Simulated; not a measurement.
# Li4Cu4O12, PBE +U: a self-consistent calculation at fixed positions

Program: an electronic-structure code (development build), plane waves with its own PAW datasets. The cell is a known structure type with other elements put in, at an estimated volume. It was generated, and needn't be a real material.

## Input

Lengths are in Å, energies in eV and positions fractional. Keys for the starting density, mixing and convergence are left out.

```yaml
crystal:
  lattice:
    - [0.0, 8.91212857, 0.0]
    - [-5.14542394, 5.94141535, 4.72420537]
    - [0.0, 5.94141535, 4.72420537]
  atoms:
    - { symbol: Li, position: [0.242, 0.0, 0.137] }
    - { symbol: Li, position: [0.742, 0.5, 0.637] }
    - { symbol: Li, position: [0.258, 0.5, 0.363] }
    - { symbol: Li, position: [0.758, 0.0, 0.863] }
    - { symbol: Cu, position: [0.2086, 0.5, 0.9371], spin: 1.0 }
    - { symbol: Cu, position: [0.7086, 0.0, 0.4371], spin: -1.0 }
    - { symbol: Cu, position: [0.2914, 0.0, 0.5629], spin: 1.0 }
    - { symbol: Cu, position: [0.7914, 0.5, 0.0629], spin: -1.0 }
    - { symbol: O, position: [0.0305, 0.1985, 0.5155] }
    - { symbol: O, position: [0.5305, 0.6985, 0.0155] }
    - { symbol: O, position: [0.1715, 0.6605, 0.0535] }
    - { symbol: O, position: [0.6715, 0.1605, 0.5535] }
    - { symbol: O, position: [0.37, 0.141, 0.573] }
    - { symbol: O, position: [0.87, 0.641, 0.073] }
    - { symbol: O, position: [0.4695, 0.3015, 0.9845] }
    - { symbol: O, position: [0.9695, 0.8015, 0.4845] }
    - { symbol: O, position: [0.3285, 0.8395, 0.4465] }
    - { symbol: O, position: [0.8285, 0.3395, 0.9465] }
    - { symbol: O, position: [0.13, 0.359, 0.927] }
    - { symbol: O, position: [0.63, 0.859, 0.427] }
kpoints:
  mp_grid: { grid: [3, 4, 5], shift: [0.0, 0.0, 0.5] }
magnetization:
  spin_polarized: true
scf:
  occupations: { method: fermi_dirac }
hamiltonian:
  pseudopotentials: { kind: paw }
  xc: pbe
  hubbard:
    projectors: all-electron-ortho-atomic
    sites: [{ species: Cu, l: d, u_eff: 6.57 }]
basis:
  ecutwfc: 420
```

## Result

- Free energy: -34098.5796 eV per cell, -1704.9290 eV per atom (its zero depends on the PAW datasets)
- Energy extrapolated to zero smearing: -34098.4130 eV per cell
- Valence electrons: 160
- k-points at the start of the run: 31
- Spin: collinear
- Total spin moment of the cell: about 0.0 μB

Electrons near each atom are the smooth valence density's integral over a sphere (radii in Å: Li 1.40, Cu 1.40, O 0.95). The spheres may overlap, only waves up to 11 Å⁻¹ are summed, and the values aren't ionic charges. The spin moments are the program's own, from other spheres that don't overlap.

| Atom | Electrons | Spin moment, μB |
|---|---|---|
| Li 1 | 3.18 | 0.00 |
| Li 2 | 3.18 | 0.00 |
| Li 3 | 3.18 | 0.00 |
| Li 4 | 3.18 | 0.00 |
| Cu 5 | 19.48 | 0.00 |
| Cu 6 | 19.48 | 0.00 |
| Cu 7 | 19.48 | 0.00 |
| Cu 8 | 19.48 | 0.00 |
| O 9 | 5.45 | -0.29 |
| O 10 | 5.45 | 0.29 |
| O 11 | 5.45 | 0.39 |
| O 12 | 5.45 | -0.39 |
| O 13 | 5.45 | -0.28 |
| O 14 | 5.45 | 0.28 |
| O 15 | 5.45 | -0.29 |
| O 16 | 5.45 | 0.29 |
| O 17 | 5.45 | 0.39 |
| O 18 | 5.45 | -0.39 |
| O 19 | 5.45 | -0.28 |
| O 20 | 5.45 | 0.28 |

Long-wave Fourier components of the smooth valence density, as its integral over the cell times exp(-iG·r), in electrons:

| h k l | d, Å | Re | Im |
|---|---|---|---|
| 0 1 1 | 4.724 | -69.9 | 0.00 |
| 1 0 1 | 4.251 | 35.8 | 0.00 |
| 1 2 1 | 4.251 | 35.8 | 0.00 |
| 2 1 1 | 4.251 | 35.8 | 0.00 |
| 1 1 0 | 3.772 | -22.9 | 0.00 |
| 1 -1 0 | 3.772 | -22.9 | 0.00 |
| 2 2 2 | 3.772 | -23.0 | 0.00 |
| 2 0 0 | 2.773 | -49.9 | 0.00 |
| 1 1 2 | 2.773 | -49.9 | 0.00 |
| 1 3 2 | 2.773 | -49.9 | 0.00 |
| 0 2 0 | 2.573 | 37.9 | 0.00 |
| 3 1 2 | 2.573 | 37.9 | 0.00 |
| 3 3 2 | 2.573 | 38.0 | 0.00 |
| 1 0 -1 | 2.392 | -1.26 | 0.00 |

This state isn't known to be the ground state.
